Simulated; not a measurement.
# Os2Hg4, r2SCAN: a self-consistent calculation at fixed positions

Program: an electronic-structure code (development build), plane waves with its own PAW datasets. The cell is a known structure type with other elements put in, at an estimated volume. It was generated, and needn't be a real material.

## Input

Lengths are in Å, energies in eV and positions fractional. Keys for the starting density, mixing and convergence are left out.

```yaml
crystal:
  lattice:
    - [5.68285601, 0.0, 0.0]
    - [0.0, 6.49093853, 0.0]
    - [0.0, 0.0, 3.14749473]
  atoms:
    - { symbol: Os, position: [0.0, 0.0, 0.0] }
    - { symbol: Os, position: [0.5, 0.5, 0.5] }
    - { symbol: Hg, position: [0.17067, 0.36607, 0.0] }
    - { symbol: Hg, position: [0.82933, 0.63393, 0.0] }
    - { symbol: Hg, position: [0.67067, 0.13393, 0.5] }
    - { symbol: Hg, position: [0.32933, 0.86607, 0.5] }
kpoints:
  mp_grid: { grid: [3, 3, 6], shift: [0.0, 0.0, 0.0] }
magnetization:
  spin_polarized: false
scf:
  occupations: { method: fermi_dirac }
  lower_state_search: "off"
hamiltonian:
  pseudopotentials: { kind: paw }
  xc: r2scan
basis:
  ecutwfc: 500
```

## Result

- Free energy: -78098.3813 eV per cell, -13016.3969 eV per atom (its zero depends on the PAW datasets)
- Energy extrapolated to zero smearing: -78098.3097 eV per cell
- Valence electrons: 112
- k-points at the start of the run: 16
- Spin: not polarised

Electrons near each atom are the smooth valence density's integral over a sphere (radii in Å: Os 1.40, Hg 1.40). The spheres may overlap, only waves up to 11 Å⁻¹ are summed, and the values aren't ionic charges.

| Atom | Electrons |
|---|---|
| Os 1 | 15.02 |
| Os 2 | 15.02 |
| Hg 3 | 18.90 |
| Hg 4 | 18.90 |
| Hg 5 | 18.90 |
| Hg 6 | 18.90 |

Long-wave Fourier components of the smooth valence density, as its integral over the cell times exp(-iG·r), in electrons:

| h k l | d, Å | Re | Im |
|---|---|---|---|
| 1 1 0 | 4.276 | 4.15 | 0.00 |
| 1 -1 0 | 4.276 | 4.15 | 0.00 |
| 0 2 0 | 3.245 | 13.7 | 0.00 |
| 2 0 0 | 2.841 | -8.75 | 0.00 |
| 0 1 1 | 2.832 | -14.5 | 0.00 |
| 0 1 -1 | 2.832 | -14.5 | 0.00 |
| 1 2 0 | 2.818 | 41.2 | 0.00 |
| 1 -2 0 | 2.818 | -41.2 | 0.00 |
| 1 0 1 | 2.753 | 38.7 | 0.00 |
| 1 0 -1 | 2.753 | 38.7 | 0.00 |
| 2 1 0 | 2.603 | -27.4 | 0.00 |
| 2 -1 0 | 2.603 | 27.4 | 0.00 |
| 1 1 1 | 2.535 | -27.8 | 0.00 |
| 1 1 -1 | 2.535 | -27.8 | 0.00 |

This state isn't known to be the ground state.
